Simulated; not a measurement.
# NiTe, r2SCAN +U: a self-consistent calculation at fixed positions

Program: an electronic-structure code (development build), plane waves with its own PAW datasets. The cell is a known structure type with other elements put in, at an estimated volume. It was generated, and needn't be a real material.

## Input

Lengths are in Å, energies in eV and positions fractional. Keys for the starting density, mixing and convergence are left out.

```yaml
crystal:
  lattice:
    - [0.0, 2.59914162, 2.59914162]
    - [2.59914162, 0.0, 2.59914162]
    - [2.59914162, 2.59914162, 0.0]
  atoms:
    - { symbol: Ni, position: [0.0, 0.0, 0.0] }
    - { symbol: Te, position: [0.5, 0.5, 0.5] }
kpoints:
  mp_grid: { grid: [6, 6, 6], shift: [0.0, 0.0, 0.0] }
magnetization:
  spin_polarized: false
scf:
  occupations: { method: fermi_dirac }
  lower_state_search: "off"
hamiltonian:
  pseudopotentials: { kind: paw }
  xc: r2scan
  hubbard:
    projectors: all-electron-ortho-atomic
    sites: [{ species: Ni, l: d, u_eff: 3.84 }]
basis:
  ecutwfc: 500
```

## Result

- Free energy: -12838.6075 eV per cell, -6419.3038 eV per atom (its zero depends on the PAW datasets)
- Energy extrapolated to zero smearing: -12838.5885 eV per cell
- Valence electrons: 34
- k-points at the start of the run: 16
- Spin: not polarised

Electrons near each atom are the smooth valence density's integral over a sphere (radii in Å: Ni 1.38, Te 1.40). The spheres may overlap, only waves up to 11 Å⁻¹ are summed, and the values aren't ionic charges.

| Atom | Electrons |
|---|---|
| Ni 1 | 17.79 |
| Te 2 | 14.30 |

Eigenvalues of the Hubbard occupation matrices (for one spin):

- Ni 1 3d: 0.80 0.80 0.97 0.97 0.97

Long-wave Fourier components of the smooth valence density, as the integral over the cell of the density times exp(-iG·r), in electrons:

| h k l | d, Å | Re | Im |
|---|---|---|---|
| 0 0 1 | 3.001 | 4.34 | 0.00 |
| 0 1 0 | 3.001 | 4.34 | 0.00 |
| 1 0 0 | 3.001 | 4.34 | 0.00 |
| 1 1 1 | 3.001 | 4.34 | 0.00 |
| 0 1 1 | 2.599 | 20.9 | 0.00 |
| 1 0 1 | 2.599 | 20.9 | 0.00 |
| 1 1 0 | 2.599 | 20.9 | 0.00 |
| 0 1 -1 | 1.838 | 15.1 | 0.00 |
| 1 0 -1 | 1.838 | 15.1 | 0.00 |
| 1 1 2 | 1.838 | 15.1 | 0.00 |
| 1 2 1 | 1.838 | 15.1 | 0.00 |
| 1 -1 0 | 1.838 | 15.1 | 0.00 |
| 2 1 1 | 1.838 | 15.1 | 0.00 |
| 0 1 2 | 1.567 | 4.18 | 0.00 |

This state isn't known to be the ground state. Spin polarisation was switched off, and a magnetic state may lie much lower.
